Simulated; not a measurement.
# YIr2Si2, BLYP: a self-consistent calculation at fixed positions

Program: an electronic-structure code (development build), plane waves with its own PAW datasets. The cell is strained, with displaced atoms. It was generated, and needn't be a real material.

## Input

Lengths are in Å, energies in eV and positions fractional. Keys for the starting density, mixing and convergence are left out.

```yaml
crystal:
  lattice:
    - [0.017414, 3.926581, -0.002755]
    - [3.987917, 0.017414, 0.041496]
    - [1.951923, 1.975366, -4.783269]
  atoms:
    - { symbol: "Y", position: [0.993631, 0.028432, 0.961735] }
    - { symbol: Ir, position: [0.734961, 0.284402, 0.476769] }
    - { symbol: Ir, position: [0.213583, 0.801809, 0.516803] }
    - { symbol: Si, position: [0.426212, 0.379907, 0.215709] }
    - { symbol: Si, position: [0.581226, 0.664323, 0.744319] }
kpoints:
  mp_grid: { grid: [5, 5, 4], shift: [0.0, 0.0, 0.0] }
magnetization:
  spin_polarized: false
scf:
  occupations: { method: fermi_dirac }
  lower_state_search: "off"
hamiltonian:
  pseudopotentials: { kind: paw }
  xc: blyp
basis:
  ecutwfc: 420
```

## Result

- Free energy: -29064.2359 eV per cell, -5812.8472 eV per atom (its zero depends on the PAW datasets)
- Energy extrapolated to zero smearing: -29064.2111 eV per cell
- Valence electrons: 53
- k-points at the start of the run: 51
- Spin: not polarised

Electrons near each atom are the smooth valence density's integral over a sphere (radii in Å: Y 1.40, Ir 1.40, Si 1.40). The spheres may overlap, only waves up to 11 Å⁻¹ are summed, and the values aren't ionic charges.

| Atom | Electrons |
|---|---|
| Y 1 | 9.11 |
| Ir 2 | 16.58 |
| Ir 3 | 16.62 |
| Si 4 | 4.50 |
| Si 5 | 4.68 |

Long-wave Fourier components of the smooth valence density, as its integral over the cell times exp(-iG·r), in electrons:

| h k l | d, Å | Re | Im |
|---|---|---|---|
| 0 0 1 | 4.802 | -19.0 | 1.43 |
| 0 1 0 | 3.710 | 5.49 | -1.19 |
| 0 1 1 | 3.655 | -0.60 | 1.51 |
| 1 0 1 | 3.636 | 5.72 | 1.86 |
| 1 0 0 | 3.632 | 4.92 | 0.59 |
| 1 1 1 | 2.810 | -11.8 | 2.09 |
| 1 -1 0 | 2.785 | -10.4 | -6.56 |
| 0 1 -1 | 2.522 | 5.87 | -2.30 |
| 1 0 2 | 2.483 | 1.49 | 1.64 |
| 1 0 -1 | 2.479 | 1.36 | -1.31 |
| 0 1 2 | 2.471 | 9.13 | 0.15 |
| 1 1 0 | 2.440 | 19.8 | -2.30 |
| 1 -1 1 | 2.426 | 17.2 | 8.53 |
| 1 1 2 | 2.411 | 18.6 | 0.28 |

This state isn't known to be the ground state.
